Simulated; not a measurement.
# O4Al2Rb2, a composed functional: a self-consistent calculation at fixed positions

Program: an electronic-structure code (development build), plane waves with its own PAW datasets. The cell matches entry 1541490 of the Crystallography Open Database, at 0.997 times its volume per atom.

## Input

Lengths are in Å, energies in eV and positions fractional. Keys for the starting density, mixing and convergence are left out.

```yaml
crystal:
  lattice:
    - [0.0, 3.951103, 3.951103]
    - [3.951103, 0.0, 3.951103]
    - [3.951103, 3.951103, 0.0]
  atoms:
    - { symbol: O, position: [0.125, 0.125, 0.125] }
    - { symbol: O, position: [0.625, 0.125, 0.125] }
    - { symbol: O, position: [0.125, 0.125, 0.625] }
    - { symbol: O, position: [0.125, 0.625, 0.125] }
    - { symbol: Al, position: [0.0, 0.0, 0.0] }
    - { symbol: Al, position: [0.25, 0.25, 0.25] }
    - { symbol: Rb, position: [0.5, 0.5, 0.5] }
    - { symbol: Rb, position: [0.75, 0.75, 0.75] }
kpoints:
  mp_grid: { grid: [2, 2, 2], shift: [0, 0, 0] }
magnetization:
  spin_polarized: false
scf:
  occupations: { method: fermi_dirac, width: 0.1175 }
hamiltonian:
  pseudopotentials: { kind: paw }
  xc:
    exchange: pbe
    correlation: pbe
    exx: [{ coeff: 0.345, omega: 0.852 }, { coeff: 0.097 }]
basis:
  ecutwfc: 420
```

## Result

The hybrid ran on the mesh above. Its free energy and density were then corrected to a 4×4×4 mesh, by adding the change that a PBE run showed between the two meshes.

- Free energy: -9894.7806 eV per cell, -1236.8476 eV per atom (its zero depends on the PAW datasets)
- Valence electrons: 48
- k-points at the start of the run: 3
- Spin: not polarised

Electrons near each atom are the smooth valence density's integral over a sphere (radii in Å: O 0.95, Al 1.40, Rb 1.40). The spheres may overlap, only waves up to 11 Å⁻¹ are summed, and the values aren't ionic charges.

| Atom | Electrons |
|---|---|
| O 1 | 5.89 |
| O 2 | 5.89 |
| O 3 | 5.89 |
| O 4 | 5.89 |
| Al 5 | 5.15 |
| Al 6 | 5.15 |
| Rb 7 | 7.47 |
| Rb 8 | 7.47 |

Long-wave Fourier components of the smooth valence density, as its integral over the cell times exp(-iG·r), in electrons:

| h k l | d, Å | Re | Im |
|---|---|---|---|
| 0 0 1 | 4.562 | 3.06 | -3.06 |
| 0 1 0 | 4.562 | 3.06 | -3.06 |
| 1 0 0 | 4.562 | 3.06 | -3.06 |
| 1 1 1 | 4.562 | 3.06 | 3.06 |
| 0 1 -1 | 2.794 | 8.10 | 0.00 |
| 1 0 -1 | 2.794 | 8.10 | 0.00 |
| 1 1 2 | 2.794 | 8.10 | 0.00 |
| 1 2 1 | 2.794 | 8.10 | 0.00 |
| 1 -1 0 | 2.794 | 8.10 | 0.00 |
| 2 1 1 | 2.794 | 8.10 | 0.00 |
| 0 1 2 | 2.383 | -8.20 | -8.20 |
| 0 2 1 | 2.383 | -8.20 | -8.20 |
| 1 0 2 | 2.383 | -8.20 | -8.20 |
| 1 1 -1 | 2.383 | -8.20 | 8.20 |

This state isn't known to be the ground state.
